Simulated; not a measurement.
# K4Ag2S8Nb2, a composed functional +U: a self-consistent calculation at fixed positions

Program: an electronic-structure code (development build), plane waves with its own PAW datasets. The cell is a slab in vacuum. It was generated, and needn't be a real material.

## Input

Lengths are in Å, energies in eV and positions fractional. Keys for the starting density, mixing and convergence are left out.

```yaml
crystal:
  lattice:
    - [7.660949, 0.0, 0.0]
    - [2.021332, -11.562303, 0.0]
    - [0.0, 0.0, 21.74190489]
  atoms:
    - { symbol: K, position: [0.622434, 0.067852, 0.47639975] }
    - { symbol: K, position: [0.741674, 0.385277, 0.39095011] }
    - { symbol: K, position: [0.161539, 0.856902, 0.4519574] }
    - { symbol: K, position: [0.045136, 0.54097, 0.53746541] }
    - { symbol: Ag, position: [0.509143, 0.67154, 0.55153132] }
    - { symbol: Ag, position: [0.928973, 0.149284, 0.6090499] }
    - { symbol: S, position: [0.016482, 0.128351, 0.40407425] }
    - { symbol: S, position: [0.215986, 0.054279, 0.55071911] }
    - { symbol: S, position: [0.317818, 0.324965, 0.48084517] }
    - { symbol: S, position: [0.829885, 0.297586, 0.53043318] }
    - { symbol: S, position: [0.761674, 0.799768, 0.51725849] }
    - { symbol: S, position: [0.23402, 0.768954, 0.60356234] }
    - { symbol: S, position: [0.451388, 0.596004, 0.44953146] }
    - { symbol: S, position: [0.947922, 0.623218, 0.39439967] }
    - { symbol: Nb, position: [0.671327, 0.72278, 0.4358891] }
    - { symbol: Nb, position: [0.099186, 0.201133, 0.4915448] }
kpoints:
  mp_grid: { grid: [3, 2, 1], shift: [0.5, 0.0, 0.0] }
magnetization:
  spin_polarized: false
scf:
  occupations: { method: fermi_dirac }
  lower_state_search: "off"
hamiltonian:
  pseudopotentials: { kind: paw }
  xc: { exchange: { pbe: 0.26, rpw86: 0.74 }, correlation: pbesol }
  hubbard:
    projectors: all-electron-ortho-atomic
    sites: [{ species: Nb, l: d, u_eff: 1.52 }]
efield:
  axis: 3
  dipole_correction: true
  amplitude: -0.196
basis:
  ecutwfc: 420
```

## Result

- Free energy: -37991.8783 eV per cell, -2374.4924 eV per atom (its zero depends on the PAW datasets)
- Energy extrapolated to zero smearing: -37991.7115 eV per cell
- Valence electrons: 148
- k-points at the start of the run: 4
- Spin: not polarised

Electrons near each atom are the smooth valence density's integral over a sphere (radii in Å: K 1.40, Ag 1.40, S 1.32, Nb 1.40). The spheres may overlap, only waves up to 11 Å⁻¹ are summed, and the values aren't ionic charges.

| Atom | Electrons |
|---|---|
| K 1 | 7.79 |
| K 2 | 7.79 |
| K 3 | 7.80 |
| K 4 | 7.80 |
| Ag 5 | 18.01 |
| Ag 6 | 17.91 |
| S 7 | 5.40 |
| S 8 | 5.42 |
| S 9 | 5.24 |
| S 10 | 5.37 |
| S 11 | 5.45 |
| S 12 | 5.04 |
| S 13 | 5.26 |
| S 14 | 5.20 |
| Nb 15 | 11.39 |
| Nb 16 | 11.63 |

Eigenvalues of the Hubbard occupation matrices (for one spin):

- Nb 15 4d: 0.31 0.32 0.41 0.42 0.50
- Nb 16 4d: 0.33 0.35 0.41 0.44 0.45

Long-wave Fourier components of the smooth valence density, as its integral over the cell times exp(-iG·r), in electrons:

| h k l | d, Å | Re | Im |
|---|---|---|---|
| 0 0 1 | 21.742 | -133 | 2.58 |
| 0 1 0 | 11.562 | 0.82 | 3.37 |
| 0 0 2 | 10.871 | 93.5 | -4.08 |
| 0 1 1 | 10.209 | 3.32 | 3.70 |
| 0 1 -1 | 10.209 | -3.98 | -12.5 |
| 0 1 2 | 7.920 | -6.11 | -4.20 |
| 0 1 -2 | 7.920 | 4.47 | 17.2 |
| 1 0 0 | 7.546 | 15.7 | 10.0 |
| 0 0 3 | 7.247 | -46.5 | 3.92 |
| 1 0 1 | 7.129 | -5.20 | -2.97 |
| 1 0 -1 | 7.129 | -16.8 | -11.4 |
| 1 1 0 | 6.886 | 17.6 | -43.0 |
| 1 1 1 | 6.564 | -7.65 | 49.5 |
| 1 1 -1 | 6.564 | -16.9 | 25.7 |

This state isn't known to be the ground state.
